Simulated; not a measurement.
# C6N2Br2, r2SCAN0: a self-consistent calculation at fixed positions

Program: an electronic-structure code (development build), plane waves with its own PAW datasets. The cell matches entry 7155755 of the Crystallography Open Database, at 0.973 times its volume per atom.

## Input

Lengths are in Å, energies in eV and positions fractional. Keys for the starting density, mixing and convergence are left out.

```yaml
crystal:
  lattice:
    - [5.047843, 0.0, 0.0]
    - [0.0, 6.116262, 0.0]
    - [-0.614163, 0.0, 6.115321]
  atoms:
    - { symbol: C, position: [0.0347, 0.25, 0.7405] }
    - { symbol: C, position: [0.9653, 0.75, 0.2595] }
    - { symbol: C, position: [0.8902, 0.25, 0.8805] }
    - { symbol: C, position: [0.1098, 0.75, 0.1195] }
    - { symbol: C, position: [0.7189, 0.25, 0.039] }
    - { symbol: C, position: [0.2811, 0.75, 0.961] }
    - { symbol: "N", position: [0.5766, 0.25, 0.1721] }
    - { symbol: "N", position: [0.4234, 0.75, 0.8279] }
    - { symbol: Br, position: [0.24708, 0.25, 0.52785] }
    - { symbol: Br, position: [0.75292, 0.75, 0.47215] }
kpoints:
  mp_grid: { grid: [3, 2, 2], shift: [0, 0, 0] }
magnetization:
  spin_polarized: false
scf:
  occupations: { method: fermi_dirac }
hamiltonian:
  pseudopotentials: { kind: paw }
  xc: r2scan0
basis:
  ecutwfc: 500
```

## Result

The hybrid ran on the mesh above. Its free energy and density were then corrected to a 4×3×3 mesh, by adding the change that an r2SCAN run showed between the two meshes.

- Free energy: -7854.3655 eV per cell, -785.4366 eV per atom (its zero depends on the PAW datasets)
- Valence electrons: 48
- k-points at the start of the run: 8
- Spin: not polarised

Electrons near each atom are the smooth valence density's integral over a sphere (radii in Å: C 1.06, N 1.02, Br 1.40). The spheres may overlap, only waves up to 11 Å⁻¹ are summed, and the values aren't ionic charges.

| Atom | Electrons |
|---|---|
| C 1 | 4.52 |
| C 2 | 4.52 |
| C 3 | 4.82 |
| C 4 | 4.82 |
| C 5 | 5.07 |
| C 6 | 5.07 |
| N 7 | 5.32 |
| N 8 | 5.32 |
| Br 9 | 6.29 |
| Br 10 | 6.29 |

Long-wave Fourier components of the smooth valence density, as the integral over the cell of the density times exp(-iG·r), in electrons:

| h k l | d, Å | Re | Im |
|---|---|---|---|
| 0 0 1 | 6.115 | 4.60 | 0.00 |
| 1 0 0 | 5.023 | 2.51 | 0.00 |
| 0 1 1 | 4.324 | 2.92 | 0.00 |
| 0 1 -1 | 4.324 | -2.92 | 0.00 |
| 1 0 -1 | 4.087 | -6.36 | 0.00 |
| 1 1 0 | 3.881 | 3.49 | 0.00 |
| 1 -1 0 | 3.881 | -3.49 | 0.00 |
| 1 0 1 | 3.704 | 2.92 | 0.00 |
| 1 1 -1 | 3.398 | 1.56 | 0.00 |
| 1 -1 -1 | 3.398 | -1.56 | 0.00 |
| 1 1 1 | 3.168 | 27.1 | 0.00 |
| 1 -1 1 | 3.168 | -27.1 | 0.00 |
| 0 2 0 | 3.058 | -26.2 | 0.00 |
| 0 0 2 | 3.058 | 1.12 | 0.00 |

This state isn't known to be the ground state.
